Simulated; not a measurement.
# Zr3Rh2Sb4, a composed functional: a self-consistent calculation at fixed positions

Program: an electronic-structure code (development build), plane waves with its own PAW datasets. The cell is a known structure type with other elements put in, then strained and with its atoms displaced. It was generated, and needn't be a real material.

## Input

Lengths are in Å, energies in eV and positions fractional. Keys for the starting density, mixing and convergence are left out.

```yaml
crystal:
  lattice:
    - [0.09609, 4.472523, 0.015821]
    - [7.551609, -2.060219, 0.147324]
    - [2.351809, 0.034227, -6.33063]
  atoms:
    - { symbol: Zr, position: [0.186749, 0.289009, 0.413877] }
    - { symbol: Zr, position: [0.870534, 0.728915, 0.575086] }
    - { symbol: Zr, position: [0.010949, 0.99584, 0.009419] }
    - { symbol: Rh, position: [0.320385, 0.668411, 0.973217] }
    - { symbol: Rh, position: [0.673008, 0.331923, 0.025927] }
    - { symbol: Sb, position: [0.196984, 0.417706, 0.801774] }
    - { symbol: Sb, position: [0.802575, 0.588819, 0.203446] }
    - { symbol: Sb, position: [0.526508, 0.00184, 0.67149] }
    - { symbol: Sb, position: [0.498704, 0.998866, 0.316391] }
kpoints:
  mp_grid: { grid: [3, 2, 2], shift: [0, 0, 0] }
magnetization:
  spin_polarized: false
scf:
  occupations: { method: fermi_dirac }
hamiltonian:
  pseudopotentials: { kind: paw }
  xc: { preset: r2scan0, exx: 0.236 }
basis:
  ecutwfc: 500
```

## Result

The hybrid ran on the mesh above. Its free energy and density were then corrected to a 4×3×3 mesh, by adding the change that an r2SCAN run showed between the two meshes.

- Free energy: -51410.3970 eV per cell, -5712.2663 eV per atom (its zero depends on the PAW datasets)
- Valence electrons: 130
- k-points at the start of the run: 8
- Spin: not polarised

Electrons near each atom are the smooth valence density's integral over a sphere (radii in Å: Zr 1.40, Rh 1.40, Sb 1.40). The spheres may overlap, only waves up to 11 Å⁻¹ are summed, and the values aren't ionic charges.

| Atom | Electrons |
|---|---|
| Zr 1 | 9.67 |
| Zr 2 | 9.69 |
| Zr 3 | 9.74 |
| Rh 4 | 16.36 |
| Rh 5 | 16.35 |
| Sb 6 | 13.27 |
| Sb 7 | 13.27 |
| Sb 8 | 13.39 |
| Sb 9 | 13.42 |

Long-wave Fourier components of the smooth valence density, as its integral over the cell times exp(-iG·r), in electrons:

| h k l | d, Å | Re | Im |
|---|---|---|---|
| 0 1 0 | 7.173 | -5.21 | 0.92 |
| 0 0 1 | 6.377 | 19.3 | -1.69 |
| 0 1 1 | 5.808 | -20.3 | -0.84 |
| 1 0 0 | 4.321 | -10.4 | -0.61 |
| 1 -1 0 | 4.214 | -13.3 | -0.74 |
| 0 1 -1 | 4.138 | -17.8 | 0.27 |
| 1 0 1 | 3.744 | 15.5 | 0.13 |
| 1 -1 -1 | 3.694 | 14.1 | 1.37 |
| 0 2 1 | 3.687 | -11.1 | -0.65 |
| 0 2 0 | 3.586 | 11.2 | 1.39 |
| 1 0 -1 | 3.432 | -13.9 | -1.60 |
| 1 -1 1 | 3.362 | -23.4 | -1.47 |
| 0 1 2 | 3.352 | 5.60 | -2.49 |
| 1 1 0 | 3.339 | -15.6 | 4.93 |

This state isn't known to be the ground state.
